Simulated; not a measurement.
# CONH4, a composed functional: a self-consistent calculation at fixed positions

Program: an electronic-structure code (development build), plane waves with its own PAW datasets. The system is an isolated atom, molecule or cluster in a periodic box.

## Input

Lengths are in Å, energies in eV and positions fractional. Keys for the starting density, mixing and convergence are left out.

```yaml
crystal:
  lattice:
    - [9.054032, 0.0, 0.0]
    - [0.0, 10.221636, 0.0]
    - [0.0, 0.0, 10.521231]
  atoms:
    - { symbol: C, position: [0.481315029, 0.517764522, 0.47586726] }
    - { symbol: O, position: [0.544057381, 0.491356564, 0.352975642], spin: 1.0 }
    - { symbol: "N", position: [0.602527032, 0.485905873, 0.569995782] }
    - { symbol: H, position: [0.397472968, 0.456548173, 0.488358919] }
    - { symbol: H, position: [0.462221582, 0.615216742, 0.482268989] }
    - { symbol: H, position: [0.593540231, 0.384783258, 0.58587564] }
    - { symbol: H, position: [0.576740224, 0.531436204, 0.647024358] }
kpoints:
  mp_grid: { grid: [1, 1, 1], shift: [0.0, 0.0, 0.0] }
magnetization:
  spin_polarized: true
scf:
  occupations: { method: gaussian, width: 0.1889 }
hamiltonian:
  pseudopotentials: { kind: paw }
  xc: { exchange: { b88: 0.33, pbe: 0.67 }, correlation: lda }
basis:
  ecutwfc: 420
```

## Result

- Free energy: -1286.3174 eV per cell, -183.7596 eV per atom (its zero depends on the PAW datasets)
- Energy extrapolated to zero smearing: -1286.3144 eV per cell
- Valence electrons: 19
- k-points at the start of the run: 1
- Spin: collinear
- Total spin moment of the cell: about 1.0 μB

Electrons near each atom are the smooth valence density's integral over a sphere (radii in Å: C 1.06, O 0.95, N 1.02, H 0.66). The spheres may overlap, only waves up to 11 Å⁻¹ are summed, and the values aren't ionic charges. The spin moments are the program's own, from other spheres that don't overlap.

| Atom | Electrons | Spin moment, μB |
|---|---|---|
| C 1 | 4.91 | 0.00 |
| O 2 | 5.52 | 0.56 |
| N 3 | 5.43 | 0.01 |
| H 4 | 1.01 | 0.02 |
| H 5 | 0.98 | 0.02 |
| H 6 | 0.92 | 0.00 |
| H 7 | 1.08 | 0.00 |

Long-wave Fourier components of the smooth valence density, as its integral over the cell times exp(-iG·r), in electrons:

| h k l | d, Å | Re | Im |
|---|---|---|---|
| 0 0 1 | 10.521 | -14.9 | -2.30 |
| 0 1 0 | 10.222 | -17.8 | -0.40 |
| 1 0 0 | 9.054 | -16.3 | 4.38 |
| 0 1 1 | 7.331 | 14.1 | 2.51 |
| 0 1 -1 | 7.331 | 13.7 | -2.12 |
| 1 0 1 | 6.863 | 12.1 | -0.56 |
| 1 0 -1 | 6.863 | 13.3 | -5.71 |
| 1 1 0 | 6.777 | 15.9 | -3.98 |
| 1 -1 0 | 6.777 | 14.7 | -4.36 |
| 1 1 1 | 5.698 | -12.0 | 0.49 |
| 1 1 -1 | 5.698 | -12.8 | 5.43 |
| 1 -1 1 | 5.698 | -10.7 | 0.36 |
| 1 -1 -1 | 5.698 | -12.0 | 5.67 |
| 0 0 2 | 5.261 | 6.21 | 1.56 |

This state isn't known to be the ground state.
